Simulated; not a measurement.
# PdSe6Rb2, B3LYP: a self-consistent calculation at fixed positions

Program: an electronic-structure code (development build), plane waves with its own PAW datasets. The cell is a known structure type with other elements put in, at an estimated volume. It was generated, and needn't be a real material.

## Input

Lengths are in Å, energies in eV and positions fractional. Keys for the starting density, mixing and convergence are left out.

```yaml
crystal:
  lattice:
    - [0.0, 5.035837, 5.035837]
    - [5.035837, 0.0, 5.035837]
    - [5.035837, 5.035837, 0.0]
  atoms:
    - { symbol: Pd, position: [0.0, 0.0, 0.0] }
    - { symbol: Se, position: [0.79, 0.21, 0.21] }
    - { symbol: Se, position: [0.21, 0.79, 0.21] }
    - { symbol: Se, position: [0.21, 0.79, 0.79] }
    - { symbol: Se, position: [0.79, 0.21, 0.79] }
    - { symbol: Se, position: [0.21, 0.21, 0.79] }
    - { symbol: Se, position: [0.79, 0.79, 0.21] }
    - { symbol: Rb, position: [0.25, 0.25, 0.25] }
    - { symbol: Rb, position: [0.75, 0.75, 0.75] }
kpoints:
  mp_grid: { grid: [2, 2, 2], shift: [0, 0, 0] }
magnetization:
  spin_polarized: false
scf:
  occupations: { method: fermi_dirac, width: 0.1062 }
hamiltonian:
  pseudopotentials: { kind: paw }
  xc: b3lyp
basis:
  ecutwfc: 420
```

## Result

The hybrid ran on the mesh above. Its free energy and density were then corrected to a 3×3×3 mesh, by adding the change that a BLYP run showed between the two meshes.

- Free energy: -46412.1250 eV per cell, -5156.9028 eV per atom (its zero depends on the PAW datasets)
- Valence electrons: 132
- k-points at the start of the run: 3
- Spin: not polarised

Electrons near each atom are the smooth valence density's integral over a sphere (radii in Å: Pd 1.40, Se 1.40, Rb 1.40). The spheres may overlap, only waves up to 11 Å⁻¹ are summed, and the values aren't ionic charges.

| Atom | Electrons |
|---|---|
| Pd 1 | 19.52 |
| Se 2 | 15.24 |
| Se 3 | 15.24 |
| Se 4 | 15.24 |
| Se 5 | 15.24 |
| Se 6 | 15.24 |
| Se 7 | 15.24 |
| Rb 8 | 7.45 |
| Rb 9 | 7.45 |

Long-wave Fourier components of the smooth valence density, as its integral over the cell times exp(-iG·r), in electrons:

| h k l | d, Å | Re | Im |
|---|---|---|---|
| 0 0 1 | 5.815 | 37.0 | 0.00 |
| 0 1 0 | 5.815 | 37.0 | 0.00 |
| 1 0 0 | 5.815 | 37.0 | 0.00 |
| 1 1 1 | 5.815 | 37.0 | 0.00 |
| 0 1 1 | 5.036 | 32.9 | 0.00 |
| 1 0 1 | 5.036 | 32.9 | 0.00 |
| 1 1 0 | 5.036 | 32.9 | 0.00 |
| 1 2 1 | 3.561 | 4.98 | 0.00 |
| 1 -1 0 | 3.561 | 4.98 | 0.00 |
| 2 1 1 | 3.561 | 4.98 | 0.00 |
| 0 1 -1 | 3.561 | 4.98 | 0.00 |
| 1 0 -1 | 3.561 | 4.98 | 0.00 |
| 1 1 2 | 3.561 | 4.98 | 0.00 |
| 0 1 2 | 3.037 | 7.59 | 0.00 |

This state isn't known to be the ground state.
